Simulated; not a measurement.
# O2Mg2F2, a composed functional: a self-consistent calculation at fixed positions

Program: an electronic-structure code (development build), plane waves with its own PAW datasets. The cell is a known structure type with other elements put in, at an estimated volume. It was generated, and needn't be a real material.

## Input

Lengths are in Å, energies in eV and positions fractional. Keys for the starting density, mixing and convergence are left out.

```yaml
crystal:
  lattice:
    - [1.74091, 3.015337, 0.0]
    - [-1.74091, 3.015337, 0.0]
    - [0.0, -2.010224, 5.767044]
  atoms:
    - { symbol: O, position: [0.1218, 0.1218, 0.3654] }
    - { symbol: O, position: [0.8782, 0.8782, 0.6346] }
    - { symbol: Mg, position: [0.2424, 0.2424, 0.7272] }
    - { symbol: Mg, position: [0.7576, 0.7576, 0.2728] }
    - { symbol: F, position: [0.3701, 0.3701, 0.1103] }
    - { symbol: F, position: [0.6299, 0.6299, 0.8897] }
kpoints:
  mp_grid: { grid: [6, 6, 3], shift: [0.5, 0.5, 0.5] }
magnetization:
  spin_polarized: false
scf:
  occupations: { method: fermi_dirac }
  lower_state_search: "off"
hamiltonian:
  pseudopotentials: { kind: paw }
  xc: { exchange: slater, correlation: lyp }
basis:
  ecutwfc: 420
```

## Result

- Free energy: -6449.6032 eV per cell, -1074.9339 eV per atom (its zero depends on the PAW datasets)
- Energy extrapolated to zero smearing: -6449.4748 eV per cell
- Valence electrons: 46
- k-points at the start of the run: 33
- Spin: not polarised

Electrons near each atom are the smooth valence density's integral over a sphere (radii in Å: O 0.95, Mg 1.40, F 0.96). The spheres may overlap, only waves up to 11 Å⁻¹ are summed, and the values aren't ionic charges.

| Atom | Electrons |
|---|---|
| O 1 | 5.49 |
| O 2 | 5.49 |
| Mg 3 | 9.57 |
| Mg 4 | 9.57 |
| F 5 | 6.64 |
| F 6 | 6.64 |

Long-wave Fourier components of the smooth valence density, as its integral over the cell times exp(-iG·r), in electrons:

| h k l | d, Å | Re | Im |
|---|---|---|---|
| 0 0 1 | 5.767 | 0.21 | 0.00 |
| 0 1 0 | 2.971 | -0.40 | 0.00 |
| 1 1 -1 | 2.971 | -0.40 | 0.00 |
| 1 0 0 | 2.971 | -0.40 | 0.00 |
| 0 0 2 | 2.884 | -12.4 | 0.00 |
| 0 1 -1 | 2.847 | -14.1 | 0.00 |
| 1 1 0 | 2.847 | -14.1 | 0.00 |
| 1 0 -1 | 2.847 | -14.1 | 0.00 |
| 0 1 1 | 2.474 | -4.34 | 0.00 |
| 1 1 -2 | 2.474 | -4.35 | 0.00 |
| 1 0 1 | 2.474 | -4.34 | 0.00 |
| 0 1 -2 | 2.273 | 2.92 | 0.00 |
| 1 0 -2 | 2.273 | 2.92 | 0.00 |
| 1 1 1 | 2.273 | 2.92 | 0.00 |

This state isn't known to be the ground state.
